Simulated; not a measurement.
# Pt3In2Sr4, r2SCAN: a self-consistent calculation at fixed positions

Program: an electronic-structure code (development build), plane waves with its own PAW datasets. The cell is a crystal's, with a point defect. It was generated, and needn't be a real material.

## Input

Lengths are in Å, energies in eV and positions fractional. Keys for the starting density, mixing and convergence are left out.

```yaml
crystal:
  lattice:
    - [5.243188, 2.938887, -0.007721]
    - [5.259798, -2.967359, -0.061894]
    - [1.989866, -0.078362, -7.9819]
  atoms:
    - { symbol: Pt, position: [0.964347, 0.750239, 0.510175] }
    - { symbol: Pt, position: [0.70089, 0.004177, 0.984641] }
    - { symbol: Pt, position: [0.008175, 0.270595, 0.49199] }
    - { symbol: In, position: [0.132297, 0.860988, 0.744077] }
    - { symbol: In, position: [0.856005, 0.127812, 0.253773] }
    - { symbol: Sr, position: [0.495077, 0.218675, 0.641578] }
    - { symbol: Sr, position: [0.78317, 0.516323, 0.854751] }
    - { symbol: Sr, position: [0.485266, 0.790157, 0.344732] }
    - { symbol: Sr, position: [0.181538, 0.521687, 0.1435] }
kpoints:
  mp_grid: { grid: [4, 4, 3], shift: [0.0, 0.5, 0.0] }
magnetization:
  spin_polarized: false
scf:
  occupations: { method: fermi_dirac, width: 0.1005 }
  lower_state_search: "off"
hamiltonian:
  pseudopotentials: { kind: paw }
  xc: r2scan
basis:
  ecutwfc: 500
```

## Result

- Free energy: -63061.4013 eV per cell, -7006.8224 eV per atom (its zero depends on the PAW datasets)
- Energy extrapolated to zero smearing: -63061.3410 eV per cell
- Valence electrons: 120
- k-points at the start of the run: 24
- Spin: not polarised

Electrons near each atom are the smooth valence density's integral over a sphere (radii in Å: Pt 1.40, In 1.40, Sr 1.40). The spheres may overlap, only waves up to 11 Å⁻¹ are summed, and the values aren't ionic charges.

| Atom | Electrons |
|---|---|
| Pt 1 | 17.06 |
| Pt 2 | 16.99 |
| Pt 3 | 17.00 |
| In 4 | 11.59 |
| In 5 | 11.58 |
| Sr 6 | 8.09 |
| Sr 7 | 8.05 |
| Sr 8 | 8.06 |
| Sr 9 | 8.05 |

Long-wave Fourier components of the smooth valence density, as its integral over the cell times exp(-iG·r), in electrons:

| h k l | d, Å | Re | Im |
|---|---|---|---|
| 0 0 1 | 7.968 | -17.1 | 1.47 |
| 0 1 0 | 5.109 | 16.3 | 1.86 |
| 1 0 0 | 5.106 | 28.9 | 17.1 |
| 1 1 0 | 5.087 | 3.59 | 15.8 |
| 1 1 1 | 4.871 | -2.68 | 13.1 |
| 0 1 1 | 4.605 | 0.06 | 1.46 |
| 1 0 1 | 4.528 | -19.2 | 11.5 |
| 1 0 -1 | 4.101 | -25.2 | 11.9 |
| 0 1 -1 | 4.050 | 11.7 | 0.30 |
| 0 0 2 | 3.984 | 14.9 | 1.66 |
| 1 1 -1 | 3.874 | 2.94 | 13.2 |
| 1 1 2 | 3.600 | -3.27 | 11.1 |
| 0 1 2 | 3.380 | -4.96 | 0.54 |
| 1 0 2 | 3.321 | -0.28 | 10.8 |

This state isn't known to be the ground state.
